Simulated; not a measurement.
# PrSi2C2, PBE0: a self-consistent calculation at fixed positions

Program: an electronic-structure code (development build), plane waves with its own PAW datasets. The cell is a known structure type with other elements put in, at an estimated volume. It was generated, and needn't be a real material.

## Input

Lengths are in Å, energies in eV and positions fractional. Keys for the starting density, mixing and convergence are left out.

```yaml
crystal:
  lattice:
    - [0.0, 3.86311, 0.0]
    - [3.86311, 0.0, 0.0]
    - [1.931555, 1.931555, -4.816157]
  atoms:
    - { symbol: Pr, position: [0.0, 0.0, 0.0], spin: 2.0 }
    - { symbol: Si, position: [0.3648, 0.3648, 0.2704] }
    - { symbol: Si, position: [0.6352, 0.6352, 0.7296] }
    - { symbol: C, position: [0.75, 0.25, 0.5] }
    - { symbol: C, position: [0.25, 0.75, 0.5] }
kpoints:
  mp_grid: { grid: [3, 3, 2], shift: [0, 0, 0] }
magnetization:
  spin_polarized: true
scf:
  occupations: { method: gaussian, width: 0.0682 }
hamiltonian:
  pseudopotentials: { kind: paw }
  xc: pbe0
basis:
  ecutwfc: 420
```

## Result

- Free energy: -8706.9058 eV per cell, -1741.3812 eV per atom (its zero depends on the PAW datasets)
- Energy extrapolated to zero smearing: -8706.9058 eV per cell
- Valence electrons: 29
- Spin: collinear
- Total spin moment of the cell: about 2.5 μB

Electrons near each atom are the smooth valence density's integral over a sphere (radii in Å: Pr 1.40, Si 1.40, C 1.06). The spheres may overlap, only waves up to 11 Å⁻¹ are summed, and the values aren't ionic charges. The spin moments are the program's own, from other spheres that don't overlap.

| Atom | Electrons | Spin moment, μB |
|---|---|---|
| Pr 1 | 10.44 | 2.10 |
| Si 2 | 3.54 | 0.02 |
| Si 3 | 3.54 | 0.02 |
| C 4 | 3.52 | 0.00 |
| C 5 | 3.52 | 0.00 |

Long-wave Fourier components of the smooth valence density, as its integral over the cell times exp(-iG·r), in electrons:

| h k l | d, Å | Re | Im |
|---|---|---|---|
| 0 0 1 | 4.816 | 1.89 | 0.00 |
| 0 1 0 | 3.586 | 4.77 | 0.00 |
| 0 1 1 | 3.586 | 4.78 | 0.00 |
| 1 0 0 | 3.586 | 4.78 | 0.00 |
| 1 0 1 | 3.586 | 4.80 | 0.00 |
| 1 1 1 | 2.732 | 2.08 | 0.00 |
| 1 -1 0 | 2.732 | 2.06 | 0.00 |
| 0 1 -1 | 2.469 | 4.78 | 0.00 |
| 1 0 -1 | 2.469 | 4.77 | 0.00 |
| 0 1 2 | 2.469 | 4.76 | 0.00 |
| 1 0 2 | 2.469 | 4.80 | 0.00 |
| 0 0 2 | 2.408 | 6.42 | 0.00 |
| 1 1 0 | 2.376 | 7.00 | 0.00 |
| 1 -1 1 | 2.376 | 6.97 | 0.00 |

This state isn't known to be the ground state. A hybrid can settle in a wrong state on a partly filled d or f shell, so these values are doubtful.
